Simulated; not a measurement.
# Ho2Si4C4, PBE: a self-consistent calculation at fixed positions

Program: an electronic-structure code (development build), plane waves with its own PAW datasets. The cell is a known structure type with other elements put in, then strained and with its atoms displaced. It was generated, and needn't be a real material.

## Input

Lengths are in Å, energies in eV and positions fractional. Keys for the starting density, mixing and convergence are left out.

```yaml
crystal:
  lattice:
    - [5.896573, -0.067556, 0.03791]
    - [-0.067556, 5.978696, -0.031182]
    - [0.025097, -0.020643, 3.947746]
  atoms:
    - { symbol: Ho, position: [0.009106, 0.996927, 0.002358], spin: 4.0 }
    - { symbol: Ho, position: [0.49684, 0.506956, 0.002667], spin: -4.0 }
    - { symbol: Si, position: [0.363963, 0.85743, 0.505144] }
    - { symbol: Si, position: [0.132356, 0.370129, 0.511441] }
    - { symbol: Si, position: [0.625291, 0.13885, 0.510656] }
    - { symbol: Si, position: [0.864821, 0.63292, 0.514889] }
    - { symbol: C, position: [0.165484, 0.664126, 0.520341] }
    - { symbol: C, position: [0.319916, 0.164335, 0.504609] }
    - { symbol: C, position: [0.837261, 0.34186, 0.501697] }
    - { symbol: C, position: [0.659888, 0.837821, 0.500977] }
kpoints:
  mp_grid: { grid: [3, 3, 5], shift: [0.5, 0.5, 0.0] }
magnetization:
  spin_polarized: true
scf:
  occupations: { method: fermi_dirac, width: 0.0499 }
hamiltonian:
  pseudopotentials: { kind: paw }
  xc: pbe
basis:
  ecutwfc: 420
```

## Result

- Free energy: -26181.5615 eV per cell, -2618.1561 eV per atom (its zero depends on the PAW datasets)
- Energy extrapolated to zero smearing: -26181.5405 eV per cell
- Valence electrons: 74
- k-points at the start of the run: 23
- Spin: collinear
- Total spin moment of the cell: about 0.0 μB

Electrons near each atom are the smooth valence density's integral over a sphere (radii in Å: Ho 1.40, Si 1.40, C 1.06). The spheres may overlap, only waves up to 11 Å⁻¹ are summed, and the values aren't ionic charges. The spin moments are the program's own, from other spheres that don't overlap.

| Atom | Electrons | Spin moment, μB |
|---|---|---|
| Ho 1 | 18.98 | 3.30 |
| Ho 2 | 19.01 | -3.30 |
| Si 3 | 5.15 | 0.00 |
| Si 4 | 5.21 | 0.00 |
| Si 5 | 4.84 | 0.00 |
| Si 6 | 5.03 | 0.00 |
| C 7 | 4.40 | 0.00 |
| C 8 | 4.24 | 0.00 |
| C 9 | 4.33 | 0.00 |
| C 10 | 4.25 | 0.00 |

Long-wave Fourier components of the smooth valence density, as its integral over the cell times exp(-iG·r), in electrons:

| h k l | d, Å | Re | Im |
|---|---|---|---|
| 0 1 0 | 5.977 | -0.34 | 1.30 |
| 1 0 0 | 5.895 | 0.14 | -1.77 |
| 1 -1 0 | 4.246 | 25.7 | -0.15 |
| 1 1 0 | 4.151 | 25.4 | -1.44 |
| 0 0 1 | 3.947 | 12.4 | 0.53 |
| 0 1 -1 | 3.309 | 0.39 | 1.04 |
| 1 0 1 | 3.299 | 0.06 | -0.62 |
| 0 1 1 | 3.279 | 0.01 | 0.67 |
| 1 0 -1 | 3.261 | -0.41 | -1.09 |
| 0 2 0 | 2.989 | 21.9 | -0.54 |
| 2 0 0 | 2.947 | 21.4 | -1.30 |
| 1 -1 1 | 2.915 | 30.8 | -1.06 |
| 1 -1 -1 | 2.868 | 30.2 | 0.48 |
| 1 1 1 | 2.863 | 30.1 | -0.95 |

This state isn't known to be the ground state. An open f shell has many self-consistent states, and a run often ends in a higher one.
